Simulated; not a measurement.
# YbB2Tb3, PBE: a self-consistent calculation at fixed positions

Program: an electronic-structure code (development build), plane waves with its own PAW datasets. The cell is a known structure type with other elements put in, then strained and with its atoms displaced. It was generated, and needn't be a real material.

## Input

Lengths are in Å, energies in eV and positions fractional. Keys for the starting density, mixing and convergence are left out.

```yaml
crystal:
  lattice:
    - [3.192619, 5.528845, 0.000181]
    - [-3.191927, 5.528445, 0.000461]
    - [-0.000154, 0.000204, 3.515434]
  atoms:
    - { symbol: Yb, position: [0.992392, 0.998097, 0.002211] }
    - { symbol: B, position: [0.335397, 0.331109, 0.991591] }
    - { symbol: B, position: [0.680871, 0.660561, 0.005736] }
    - { symbol: Tb, position: [0.519781, 0.478242, 0.514852] }
    - { symbol: Tb, position: [0.510353, 0.999306, 0.490053] }
    - { symbol: Tb, position: [0.99864, 0.491187, 0.494273] }
kpoints:
  mp_grid: { grid: [3, 3, 5], shift: [0.0, 0.0, 0.0] }
magnetization:
  spin_polarized: false
scf:
  occupations: { method: fermi_dirac, width: 0.1372 }
  lower_state_search: "off"
hamiltonian:
  pseudopotentials: { kind: paw }
  xc: pbe
basis:
  ecutwfc: 420
```

## Result

- Free energy: -43923.1662 eV per cell, -7320.5277 eV per atom (its zero depends on the PAW datasets)
- Energy extrapolated to zero smearing: -43921.5433 eV per cell
- Valence electrons: 87
- k-points at the start of the run: 23
- Spin: not polarised

Electrons near each atom are the smooth valence density's integral over a sphere (radii in Å: Yb 1.40, B 1.15, Tb 1.40). The spheres may overlap, only waves up to 11 Å⁻¹ are summed, and the values aren't ionic charges.

| Atom | Electrons |
|---|---|
| Yb 1 | 22.01 |
| B 2 | 2.69 |
| B 3 | 2.70 |
| Tb 4 | 17.10 |
| Tb 5 | 17.10 |
| Tb 6 | 17.13 |

Long-wave Fourier components of the smooth valence density, as its integral over the cell times exp(-iG·r), in electrons:

| h k l | d, Å | Re | Im |
|---|---|---|---|
| 1 0 0 | 5.529 | 2.73 | 4.32 |
| 0 1 0 | 5.529 | 2.54 | -2.84 |
| 1 1 0 | 5.529 | 2.33 | 1.47 |
| 0 0 1 | 3.515 | -17.5 | -0.28 |
| 1 -1 0 | 3.192 | 7.70 | -1.37 |
| 2 1 0 | 3.192 | 8.00 | 0.53 |
| 1 2 0 | 3.192 | 8.13 | 1.55 |
| 0 1 1 | 2.967 | 26.5 | 0.72 |
| 1 1 1 | 2.967 | 26.2 | 2.88 |
| 1 0 -1 | 2.967 | 26.3 | -0.44 |
| 1 0 1 | 2.967 | 26.4 | -2.45 |
| 1 1 -1 | 2.966 | 26.4 | -1.08 |
| 0 1 -1 | 2.966 | 26.0 | 3.94 |
| 2 0 0 | 2.765 | 46.4 | -2.26 |

This state isn't known to be the ground state.
